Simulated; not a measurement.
# HSiGaCa, r2SCAN: a self-consistent calculation at fixed positions

Program: an electronic-structure code (development build), plane waves with its own PAW datasets. The cell is strained, with displaced atoms. It was generated, and needn't be a real material.

## Input

Lengths are in Å, energies in eV and positions fractional. Keys for the starting density, mixing and convergence are left out.

```yaml
crystal:
  lattice:
    - [4.11234, 0.025553, -0.016996]
    - [-2.03404, 3.531978, 0.008665]
    - [-0.019786, 0.000225, 4.757807]
  atoms:
    - { symbol: H, position: [0.679323, 0.348644, 0.933331] }
    - { symbol: Si, position: [0.348783, 0.663584, 0.442684] }
    - { symbol: Ga, position: [0.713836, 0.3831, 0.55531] }
    - { symbol: Ca, position: [0.985827, 0.993171, 0.992237] }
kpoints:
  mp_grid: { grid: [5, 5, 4], shift: [0.0, 0.0, 0.0] }
magnetization:
  spin_polarized: false
scf:
  occupations: { method: fermi_dirac }
  lower_state_search: "off"
hamiltonian:
  pseudopotentials: { kind: paw }
  xc: r2scan
basis:
  ecutwfc: 500
```

## Result

- Free energy: -6268.5598 eV per cell, -1567.1399 eV per atom (its zero depends on the PAW datasets)
- Energy extrapolated to zero smearing: -6268.5562 eV per cell
- Valence electrons: 28
- k-points at the start of the run: 51
- Spin: not polarised

Electrons near each atom are the smooth valence density's integral over a sphere (radii in Å: H 0.66, Si 1.40, Ga 1.40, Ca 1.40). The spheres may overlap, only waves up to 11 Å⁻¹ are summed, and the values aren't ionic charges.

| Atom | Electrons |
|---|---|
| H 1 | 0.68 |
| Si 2 | 3.41 |
| Ga 3 | 12.29 |
| Ca 4 | 8.39 |

Long-wave Fourier components of the smooth valence density, as its integral over the cell times exp(-iG·r), in electrons:

| h k l | d, Å | Re | Im |
|---|---|---|---|
| 0 0 1 | 4.758 | -4.34 | 3.58 |
| 1 0 0 | 3.576 | 2.71 | 9.57 |
| 0 1 0 | 3.545 | -2.39 | -5.55 |
| 1 -1 0 | 3.538 | 0.41 | -7.48 |
| 1 0 -1 | 2.869 | 11.0 | -6.03 |
| 1 0 1 | 2.849 | 3.90 | -6.66 |
| 1 -1 -1 | 2.849 | 6.19 | 7.36 |
| 0 1 1 | 2.843 | 14.1 | 2.59 |
| 0 1 -1 | 2.842 | 9.00 | 6.51 |
| 1 -1 1 | 2.829 | 12.5 | 4.96 |
| 0 0 2 | 2.379 | 11.2 | -3.97 |
| 1 1 0 | 2.060 | 10.0 | -3.65 |
| 2 -1 0 | 2.056 | 10.9 | -1.47 |
| 1 -2 0 | 2.038 | 10.8 | 2.33 |

This state isn't known to be the ground state.
